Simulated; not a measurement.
# S8Ga8, a composed functional: a self-consistent calculation at fixed positions

Program: an electronic-structure code (development build), plane waves with its own PAW datasets. The cell is a known structure type with other elements put in, at an estimated volume. It was generated, and needn't be a real material.

## Input

Lengths are in Å, energies in eV and positions fractional. Keys for the starting density, mixing and convergence are left out.

```yaml
crystal:
  lattice:
    - [4.858627, 4.498618, 0.0]
    - [4.858627, -4.498618, 0.0]
    - [1.907758, 0.0, -8.486093]
  atoms:
    - { symbol: S, position: [0.538, 0.462, 0.25] }
    - { symbol: S, position: [0.462, 0.538, 0.75] }
    - { symbol: Ga, position: [0.5362, 0.764, 0.13] }
    - { symbol: Ga, position: [0.236, 0.4638, 0.37] }
    - { symbol: Ga, position: [0.4638, 0.236, 0.87] }
    - { symbol: Ga, position: [0.764, 0.5362, 0.63] }
    - { symbol: S, position: [0.0508, 0.9492, 0.25] }
    - { symbol: S, position: [0.9492, 0.0508, 0.75] }
    - { symbol: S, position: [0.4905, 0.9015, 0.3343] }
    - { symbol: S, position: [0.0985, 0.5095, 0.1657] }
    - { symbol: S, position: [0.5095, 0.0985, 0.6657] }
    - { symbol: S, position: [0.9015, 0.4905, 0.8343] }
    - { symbol: Ga, position: [0.2007, 0.7959, 0.4334] }
    - { symbol: Ga, position: [0.2041, 0.7993, 0.0666] }
    - { symbol: Ga, position: [0.7993, 0.2041, 0.5666] }
    - { symbol: Ga, position: [0.7959, 0.2007, 0.9334] }
kpoints:
  mp_grid: { grid: [3, 3, 2], shift: [0.5, 0.5, 0.0] }
magnetization:
  spin_polarized: false
scf:
  occupations: { method: fermi_dirac }
  lower_state_search: "off"
hamiltonian:
  pseudopotentials: { kind: paw }
  xc:
    exchange: { pbe: { weight: 1.0, kappa: 1.196, mu: 0.1761 } }
    correlation: { pbe: { weight: 1.0, beta: 0.0446 } }
basis:
  ecutwfc: 420
```

## Result

- Free energy: -37347.5300 eV per cell, -2334.2206 eV per atom (its zero depends on the PAW datasets)
- Energy extrapolated to zero smearing: -37347.3988 eV per cell
- Valence electrons: 152
- k-points at the start of the run: 8
- Spin: not polarised

Electrons near each atom are the smooth valence density's integral over a sphere (radii in Å: S 1.32, Ga 1.40). The spheres may overlap, only waves up to 11 Å⁻¹ are summed, and the values aren't ionic charges.

| Atom | Electrons |
|---|---|
| S 1 | 5.56 |
| S 2 | 5.56 |
| Ga 3 | 12.52 |
| Ga 4 | 12.52 |
| Ga 5 | 12.52 |
| Ga 6 | 12.52 |
| S 7 | 5.58 |
| S 8 | 5.58 |
| S 9 | 5.57 |
| S 10 | 5.57 |
| S 11 | 5.57 |
| S 12 | 5.57 |
| Ga 13 | 12.53 |
| Ga 14 | 12.53 |
| Ga 15 | 12.53 |
| Ga 16 | 12.53 |

Long-wave Fourier components of the smooth valence density, as its integral over the cell times exp(-iG·r), in electrons:

| h k l | d, Å | Re | Im |
|---|---|---|---|
| 0 1 0 | 6.526 | -9.29 | 0.00 |
| 1 0 0 | 6.526 | -9.29 | 0.00 |
| 0 1 1 | 5.598 | 44.8 | 0.00 |
| 1 0 1 | 5.598 | -44.8 | 0.00 |
| 0 1 -1 | 4.833 | -26.6 | 0.00 |
| 1 0 -1 | 4.833 | 26.6 | 0.00 |
| 1 1 0 | 4.740 | 33.9 | 0.00 |
| 1 -1 0 | 4.499 | -29.8 | 0.00 |
| 0 0 2 | 4.243 | 1.06 | 0.00 |
| 1 -1 1 | 3.975 | 19.0 | 0.00 |
| 1 -1 -1 | 3.975 | -19.0 | 0.00 |
| 0 1 2 | 3.832 | 30.4 | 0.00 |
| 1 0 2 | 3.832 | 30.4 | 0.00 |
| 1 1 2 | 3.575 | -11.8 | 0.00 |

This state isn't known to be the ground state.
